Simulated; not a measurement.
# Rb3F5Tl, PBE: a self-consistent calculation at fixed positions

Program: an electronic-structure code (development build), plane waves with its own PAW datasets. The cell is a crystal's, with a point defect. It was generated, and needn't be a real material.

## Input

Lengths are in Å, energies in eV and positions fractional. Keys for the starting density, mixing and convergence are left out.

```yaml
crystal:
  lattice:
    - [-0.111534, 6.365613, 0.066286]
    - [6.273099, -0.111534, -0.032571]
    - [3.1043, 3.079177, -4.841905]
  atoms:
    - { symbol: Rb, position: [0.515837, 0.504533, 0.999021] }
    - { symbol: F, position: [0.796949, 0.779714, 0.412961] }
    - { symbol: Rb, position: [0.763962, 0.268814, 0.503239] }
    - { symbol: Rb, position: [0.248803, 0.742878, 0.488398] }
    - { symbol: F, position: [0.99515, 0.304675, 0.000939] }
    - { symbol: F, position: [0.27848, 0.004315, 0.989156] }
    - { symbol: F, position: [0.001398, 0.704043, 0.991651] }
    - { symbol: F, position: [0.685317, 0.981619, 0.999132] }
    - { symbol: Tl, position: [0.002396, 0.018031, 0.988863] }
kpoints:
  mp_grid: { grid: [4, 4, 4], shift: [0.0, 0.5, 0.0] }
magnetization:
  spin_polarized: false
scf:
  occupations: { method: fermi_dirac }
  lower_state_search: "off"
hamiltonian:
  pseudopotentials: { kind: paw }
  xc: pbe
basis:
  ecutwfc: 420
```

## Result

- Free energy: -25288.2161 eV per cell, -2809.8018 eV per atom (its zero depends on the PAW datasets)
- Energy extrapolated to zero smearing: -25288.1816 eV per cell
- Valence electrons: 75
- k-points at the start of the run: 32
- Spin: not polarised

Electrons near each atom are the smooth valence density's integral over a sphere (radii in Å: Rb 1.40, F 0.96, Tl 1.40). The spheres may overlap, only waves up to 11 Å⁻¹ are summed, and the values aren't ionic charges.

| Atom | Electrons |
|---|---|
| Rb 1 | 7.44 |
| F 2 | 6.73 |
| Rb 3 | 7.49 |
| Rb 4 | 7.48 |
| F 5 | 6.83 |
| F 6 | 6.89 |
| F 7 | 6.77 |
| F 8 | 6.75 |
| Tl 9 | 12.66 |

Long-wave Fourier components of the smooth valence density, as its integral over the cell times exp(-iG·r), in electrons:

| h k l | d, Å | Re | Im |
|---|---|---|---|
| 1 0 0 | 5.372 | 15.6 | 6.50 |
| 0 1 1 | 5.291 | 16.3 | -5.28 |
| 1 0 1 | 5.274 | 13.8 | -5.15 |
| 0 1 0 | 5.246 | 12.6 | 6.23 |
| 0 0 1 | 4.858 | 23.7 | -2.13 |
| 1 -1 0 | 4.546 | 2.57 | -0.51 |
| 1 1 1 | 4.389 | 1.56 | -1.02 |
| 1 -1 -1 | 3.355 | 10.0 | 2.89 |
| 1 -1 1 | 3.285 | 10.3 | -1.65 |
| 1 1 0 | 3.268 | 8.45 | -0.21 |
| 1 1 2 | 3.245 | 8.76 | -4.76 |
| 2 0 1 | 3.181 | 28.5 | -3.27 |
| 0 2 1 | 3.135 | 28.1 | 0.88 |
| 1 0 -1 | 2.910 | 5.92 | -4.24 |

This state isn't known to be the ground state.
